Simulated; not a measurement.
# Cu, PBE: a self-consistent calculation at fixed positions

Program: an electronic-structure code (development build), plane waves with its own PAW datasets. The system is an isolated atom, molecule or cluster in a periodic box.

## Input

Lengths are in Å, energies in eV and positions fractional. Keys for the starting density, mixing and convergence are left out.

```yaml
crystal:
  lattice:
    - [8.203411, 0.0, 0.0]
    - [0.0, 7.619838, 0.0]
    - [0.0, 0.0, 7.866139]
  atoms:
    - { symbol: Cu, position: [0.5, 0.5, 0.5], spin: 1.0 }
kpoints:
  mp_grid: { grid: [1, 1, 1], shift: [0.0, 0.0, 0.0] }
magnetization:
  spin_polarized: true
scf:
  occupations: { method: fermi_dirac }
hamiltonian:
  pseudopotentials: { kind: paw }
  xc: pbe
basis:
  ecutwfc: 420
```

## Result

- Free energy: -6621.6881 eV per cell, -6621.6881 eV per atom (its zero depends on the PAW datasets)
- Energy extrapolated to zero smearing: -6621.6701 eV per cell
- Valence electrons: 19
- k-points at the start of the run: 1
- Spin: collinear
- Total spin moment of the cell: about 1.0 μB

Electrons near each atom are the smooth valence density's integral over a sphere (radii in Å: Cu 1.40). The spheres may overlap, only waves up to 11 Å⁻¹ are summed, and the values aren't ionic charges. The spin moments are the program's own, from other spheres that don't overlap.

| Atom | Electrons | Spin moment, μB |
|---|---|---|
| Cu 1 | 17.90 | 0.96 |

Long-wave Fourier components of the smooth valence density, as its integral over the cell times exp(-iG·r), in electrons:

| h k l | d, Å | Re | Im |
|---|---|---|---|
| 1 0 0 | 8.203 | -18.2 | 0.00 |
| 0 0 1 | 7.866 | -18.1 | 0.00 |
| 0 1 0 | 7.620 | -18.1 | 0.00 |
| 1 0 1 | 5.678 | 17.4 | 0.00 |
| 1 0 -1 | 5.678 | 17.4 | 0.00 |
| 1 1 0 | 5.583 | 17.4 | 0.00 |
| 1 -1 0 | 5.583 | 17.4 | 0.00 |
| 0 1 1 | 5.473 | 17.3 | 0.00 |
| 0 1 -1 | 5.473 | 17.3 | 0.00 |
| 1 1 1 | 4.553 | -16.7 | 0.00 |
| 1 1 -1 | 4.553 | -16.7 | 0.00 |
| 1 -1 1 | 4.553 | -16.7 | 0.00 |
| 1 -1 -1 | 4.553 | -16.7 | 0.00 |
| 2 0 0 | 4.102 | 16.3 | 0.00 |

This state isn't known to be the ground state.
